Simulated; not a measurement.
# Se2Ho2, PBE +U: a self-consistent calculation at fixed positions

Program: an electronic-structure code (development build), plane waves with its own PAW datasets. The cell matches entry 1538304 of the Crystallography Open Database, at 1.034 times its volume per atom.

## Input

Lengths are in Å, energies in eV and positions fractional. Keys for the starting density, mixing and convergence are left out.

```yaml
crystal:
  lattice:
    - [2.86503568, 2.86503568, 5.73007137]
    - [5.73007137, 2.86503568, 2.86503568]
    - [2.86503568, 5.73007137, 2.86503568]
  atoms:
    - { symbol: Se, position: [0.25, 0.25, 0.25], spin: 0.0 }
    - { symbol: Se, position: [0.75, 0.75, 0.75], spin: 0.0 }
    - { symbol: Ho, position: [0.0, 0.0, 0.0], spin: 4.0 }
    - { symbol: Ho, position: [0.5, 0.5, 0.5], spin: -4.0 }
kpoints:
  mp_grid: { grid: [5, 5, 5], shift: [0.0, 0.0, 0.0] }
magnetization:
  spin_polarized: true
scf:
  occupations: { method: fermi_dirac, width: 0.1219 }
hamiltonian:
  pseudopotentials: { kind: paw }
  xc: pbe
  hubbard:
    projectors: all-electron-ortho-atomic
    sites: [{ species: Ho, l: f, u_eff: 2.92 }]
basis:
  ecutwfc: 420
```

## Result

- Free energy: -33583.6906 eV per cell, -8395.9226 eV per atom (its zero depends on the PAW datasets)
- Energy extrapolated to zero smearing: -33583.6087 eV per cell
- Valence electrons: 74
- k-points at the start of the run: 63 (the crystal's symmetry wasn't imposed)
- Spin: collinear
- Total spin moment of the cell: about 0.0 μB

Electrons near each atom are the smooth valence density's integral over a sphere (radii in Å: Se 1.40, Ho 1.40). The spheres may overlap, only waves up to 11 Å⁻¹ are summed, and the values aren't ionic charges. The spin moments are the program's own, from other spheres that don't overlap.

| Atom | Electrons | Spin moment, μB |
|---|---|---|
| Se 1 | 15.26 | 0.00 |
| Se 2 | 15.26 | 0.00 |
| Ho 3 | 18.98 | 3.29 |
| Ho 4 | 18.98 | -3.29 |

Long-wave Fourier components of the smooth valence density, as its integral over the cell times exp(-iG·r), in electrons:

| h k l | d, Å | Re | Im |
|---|---|---|---|
| 0 1 1 | 3.308 | 5.72 | 0.00 |
| 1 0 1 | 3.308 | 5.72 | 0.00 |
| 1 1 0 | 3.308 | 5.72 | 0.00 |
| 2 2 2 | 3.308 | 5.72 | 0.00 |
| 1 1 2 | 2.865 | 47.6 | 0.00 |
| 1 2 1 | 2.865 | 47.6 | 0.00 |
| 2 1 1 | 2.865 | 47.6 | 0.00 |
| 0 1 -1 | 2.026 | 34.9 | 0.00 |
| 1 0 -1 | 2.026 | 34.9 | 0.00 |
| 1 -1 0 | 2.026 | 34.9 | 0.00 |
| 2 3 3 | 2.026 | 34.9 | 0.00 |
| 3 3 2 | 2.026 | 34.9 | 0.00 |
| 3 2 3 | 2.026 | 34.9 | 0.00 |
| 0 0 2 | 1.728 | 2.32 | 0.00 |

This state isn't known to be the ground state. An open f shell has many self-consistent states, and a run often ends in a higher one.
